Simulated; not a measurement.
# Ni8U2Sn2, PBE: a self-consistent calculation at fixed positions

Program: an electronic-structure code (development build), plane waves with its own PAW datasets. The cell matches entry 1523276 of the Crystallography Open Database, at 1.008 times its volume per atom.

## Input

Lengths are in Å, energies in eV and positions fractional. Keys for the starting density, mixing and convergence are left out.

```yaml
crystal:
  lattice:
    - [3.50084254, 7.00168508, 3.50084254]
    - [3.50084254, 0.0, 3.50084254]
    - [-3.50084254, 0.0, 3.50084254]
  atoms:
    - { symbol: Ni, position: [0.125, 0.625, 0.5] }
    - { symbol: Ni, position: [0.625, 0.625, 0.0] }
    - { symbol: Ni, position: [0.375, 0.625, 0.75] }
    - { symbol: Ni, position: [0.875, 0.625, 0.25] }
    - { symbol: Ni, position: [0.375, 0.625, 0.25] }
    - { symbol: Ni, position: [0.875, 0.625, 0.75] }
    - { symbol: Ni, position: [0.125, 0.125, 0.5] }
    - { symbol: Ni, position: [0.625, 0.125, 0.0] }
    - { symbol: U, position: [0.0, 0.0, 0.0] }
    - { symbol: U, position: [0.5, 0.0, 0.5] }
    - { symbol: Sn, position: [0.25, 0.25, 0.0] }
    - { symbol: Sn, position: [0.75, 0.25, 0.5] }
kpoints:
  mp_grid: { grid: [3, 5, 4], shift: [0.5, 0.5, 0.0] }
magnetization:
  spin_polarized: true
scf:
  occupations: { method: fermi_dirac, width: 0.102 }
hamiltonian:
  pseudopotentials: { kind: paw }
  xc: pbe
basis:
  ecutwfc: 420
```

## Result

- Free energy: -86950.3207 eV per cell, -7245.8601 eV per atom (its zero depends on the PAW datasets)
- Energy extrapolated to zero smearing: -86950.0157 eV per cell
- Valence electrons: 200
- k-points at the start of the run: 24
- Spin: collinear
- Total spin moment of the cell: about 2.1 μB

Electrons near each atom are the smooth valence density's integral over a sphere (radii in Å: Ni 1.38, U 1.40, Sn 1.40). The spheres may overlap, only waves up to 11 Å⁻¹ are summed, and the values aren't ionic charges. The spin moments are the program's own, from other spheres that don't overlap.

| Atom | Electrons | Spin moment, μB |
|---|---|---|
| Ni 1 | 17.97 | -0.11 |
| Ni 2 | 17.97 | -0.11 |
| Ni 3 | 17.97 | -0.10 |
| Ni 4 | 17.97 | -0.10 |
| Ni 5 | 17.97 | -0.10 |
| Ni 6 | 17.97 | -0.10 |
| Ni 7 | 17.97 | -0.11 |
| Ni 8 | 17.97 | -0.11 |
| U 9 | 10.93 | 1.25 |
| U 10 | 10.93 | 1.25 |
| Sn 11 | 12.32 | 0.01 |
| Sn 12 | 12.32 | 0.01 |

Long-wave Fourier components of the smooth valence density, as the integral over the cell of the density times exp(-iG·r), in electrons:

| h k l | d, Å | Re | Im |
|---|---|---|---|
| 1 0 -1 | 4.042 | -27.0 | 23.2 |
| 2 1 0 | 4.042 | -27.0 | -23.2 |
| 0 1 0 | 4.042 | -27.0 | 23.2 |
| 1 0 1 | 4.042 | -27.0 | 23.2 |
| 1 1 1 | 3.501 | -4.71 | 0.00 |
| 1 1 -1 | 3.501 | -4.71 | 0.00 |
| 2 0 0 | 3.501 | -4.71 | 0.00 |
| 0 0 2 | 2.475 | 20.8 | 0.00 |
| 1 -1 1 | 2.475 | 20.8 | 0.00 |
| 1 -1 -1 | 2.475 | 20.8 | 0.00 |
| 2 2 0 | 2.475 | 20.8 | 0.00 |
| 3 1 1 | 2.475 | 20.8 | 0.00 |
| 3 1 -1 | 2.475 | 20.8 | 0.00 |
| 2 1 -2 | 2.111 | 35.6 | 42.1 |

This state isn't known to be the ground state. An open f shell has many self-consistent states, and a run often ends in a higher one.
